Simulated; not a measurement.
# GdCo2C2, PBE0: a self-consistent calculation at fixed positions

Program: an electronic-structure code (development build), plane waves with its own PAW datasets. The cell is a known structure type with other elements put in, at an estimated volume. It was generated, and needn't be a real material.

## Input

Lengths are in Å, energies in eV and positions fractional. Keys for the starting density, mixing and convergence are left out.

```yaml
crystal:
  lattice:
    - [1.898682, 3.288613, 0.0]
    - [-1.898682, 3.288613, 0.0]
    - [0.0, 0.0, 6.022]
  atoms:
    - { symbol: Gd, position: [0.0, 0.0, 0.0], spin: 7.0 }
    - { symbol: Co, position: [0.3333, 0.3334, 0.6432], spin: 3.0 }
    - { symbol: Co, position: [0.6667, 0.6666, 0.3568], spin: 3.0 }
    - { symbol: C, position: [0.3333, 0.3334, 0.2617] }
    - { symbol: C, position: [0.6667, 0.6666, 0.7383] }
kpoints:
  mp_grid: { grid: [3, 3, 2], shift: [0, 0, 0] }
magnetization:
  spin_polarized: true
scf:
  occupations: { method: cold, width: 0.0649 }
hamiltonian:
  pseudopotentials: { kind: paw }
  xc: pbe0
basis:
  ecutwfc: 420
```

## Result

The hybrid ran on the mesh above. Its free energy and density were then corrected to a 6×6×3 mesh, by adding the change that a PBE run showed between the two meshes.

- Free energy: -20081.9097 eV per cell, -4016.3819 eV per atom (its zero depends on the PAW datasets)
- Valence electrons: 60
- Spin: collinear
- Total spin moment of the cell: about 11.9 μB

Electrons near each atom are the smooth valence density's integral over a sphere (radii in Å: Gd 1.40, Co 1.39, C 1.06). The spheres may overlap, only waves up to 11 Å⁻¹ are summed, and the values aren't ionic charges. The spin moments are the program's own, from other spheres that don't overlap.

| Atom | Electrons | Spin moment, μB |
|---|---|---|
| Gd 1 | 15.68 | 7.06 |
| Co 2 | 16.32 | 2.44 |
| Co 3 | 16.32 | 2.44 |
| C 4 | 3.56 | -0.22 |
| C 5 | 3.56 | -0.22 |

Long-wave Fourier components of the smooth valence density, as its integral over the cell times exp(-iG·r), in electrons:

| h k l | d, Å | Re | Im |
|---|---|---|---|
| 0 0 1 | 6.022 | -4.56 | 0.00 |
| 0 1 0 | 3.289 | -4.50 | 0.00 |
| 1 0 0 | 3.289 | -4.48 | 0.00 |
| 1 1 0 | 3.289 | -4.48 | 0.00 |
| 0 0 2 | 3.011 | -0.02 | 0.00 |
| 0 1 1 | 2.886 | 30.4 | 0.00 |
| 0 1 -1 | 2.886 | 5.18 | 0.00 |
| 1 0 1 | 2.886 | 30.4 | 0.00 |
| 1 0 -1 | 2.886 | 5.16 | 0.00 |
| 1 1 1 | 2.886 | 5.17 | 0.00 |
| 1 1 -1 | 2.886 | 30.4 | 0.00 |
| 0 1 2 | 2.221 | -5.86 | 0.00 |
| 0 1 -2 | 2.221 | 28.5 | 0.00 |
| 1 0 2 | 2.221 | -5.87 | 0.00 |

This state isn't known to be the ground state.
